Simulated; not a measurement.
# Se2Yb2, r2SCAN +U with spin-orbit coupling: a self-consistent calculation at fixed positions

Program: an electronic-structure code (development build), plane waves with its own PAW datasets. The cell is strained, with displaced atoms. It was generated, and needn't be a real material.

## Input

Lengths are in Å, energies in eV and positions fractional. Keys for the starting density, mixing and convergence are left out.

```yaml
crystal:
  lattice:
    - [-2.70627, 5.883167, 2.83311]
    - [2.679037, -0.038527, 2.882931]
    - [2.614786, 2.882979, 0.025725]
  atoms:
    - { symbol: Se, position: [0.249013, 0.709567, 0.509862] }
    - { symbol: Se, position: [0.750128, 0.265426, 0.482927] }
    - { symbol: Yb, position: [0.988548, 0.992007, 0.022028], spin: 1, spin_axis: [0.6718, 0.7407, 0.00661] }
    - { symbol: Yb, position: [0.518358, 0.485157, 0.994287], spin: 1, spin_axis: [0.6718, 0.7407, 0.00661] }
kpoints:
  mp_grid: { grid: [3, 5, 6], shift: [0.0, 0.5, 0.0] }
magnetization:
  noncollinear: true
  spin_orbit: true
scf:
  occupations: { method: fermi_dirac }
hamiltonian:
  pseudopotentials: { kind: paw_fr }
  xc: r2scan
  hubbard:
    projectors: all-electron-ortho-atomic
    sites: [{ species: Yb, l: f, u_eff: 7.2 }]
basis:
  ecutwfc: 500
```

## Result

- Free energy: -38520.7380 eV per cell, -9630.1845 eV per atom (its zero depends on the PAW datasets)
- Energy extrapolated to zero smearing: -38520.7373 eV per cell
- Valence electrons: 80
- k-points at the start of the run: 90
- Spin: spinor wavefunctions, with every site's spin moment under 0.01 μB

Electrons near each atom are the smooth valence density's integral over a sphere (radii in Å: Se 1.40, Yb 1.40). The spheres may overlap, only waves up to 11 Å⁻¹ are summed, and the values aren't ionic charges.

| Atom | Electrons |
|---|---|
| Se 1 | 15.30 |
| Se 2 | 15.45 |
| Yb 3 | 22.29 |
| Yb 4 | 22.32 |

Eigenvalues of the Hubbard occupation matrices (spin and orbital together):

- Yb 3 4f: 0.99 0.99 0.99 0.99 0.99 0.99 1.00 1.00 1.00 1.00 1.00 1.00 1.00 1.00
- Yb 4 4f: 0.99 0.99 0.99 0.99 0.99 0.99 1.00 1.00 1.00 1.00 1.00 1.00 1.00 1.00

Long-wave Fourier components of the smooth valence density, as its integral over the cell times exp(-iG·r), in electrons:

| h k l | d, Å | Re | Im |
|---|---|---|---|
| 1 0 0 | 6.495 | 0.19 | 4.03 |
| 0 1 0 | 3.455 | -4.13 | -1.11 |
| 1 0 1 | 3.447 | 1.97 | 0.27 |
| 1 -1 0 | 3.288 | 11.6 | -1.50 |
| 2 0 0 | 3.248 | 10.9 | -1.61 |
| 0 1 1 | 3.238 | 2.17 | -3.53 |
| 1 1 1 | 3.227 | 11.7 | -2.43 |
| 0 0 1 | 3.186 | 11.4 | -2.27 |
| 2 0 1 | 2.921 | 53.9 | -2.46 |
| 1 1 0 | 2.857 | 53.0 | 3.30 |
| 1 -1 -1 | 2.653 | 49.8 | -3.23 |
| 2 1 1 | 2.635 | -1.89 | 2.19 |
| 2 -1 0 | 2.594 | 4.03 | 5.98 |
| 1 0 -1 | 2.498 | -1.84 | 5.31 |

This state isn't known to be the ground state.
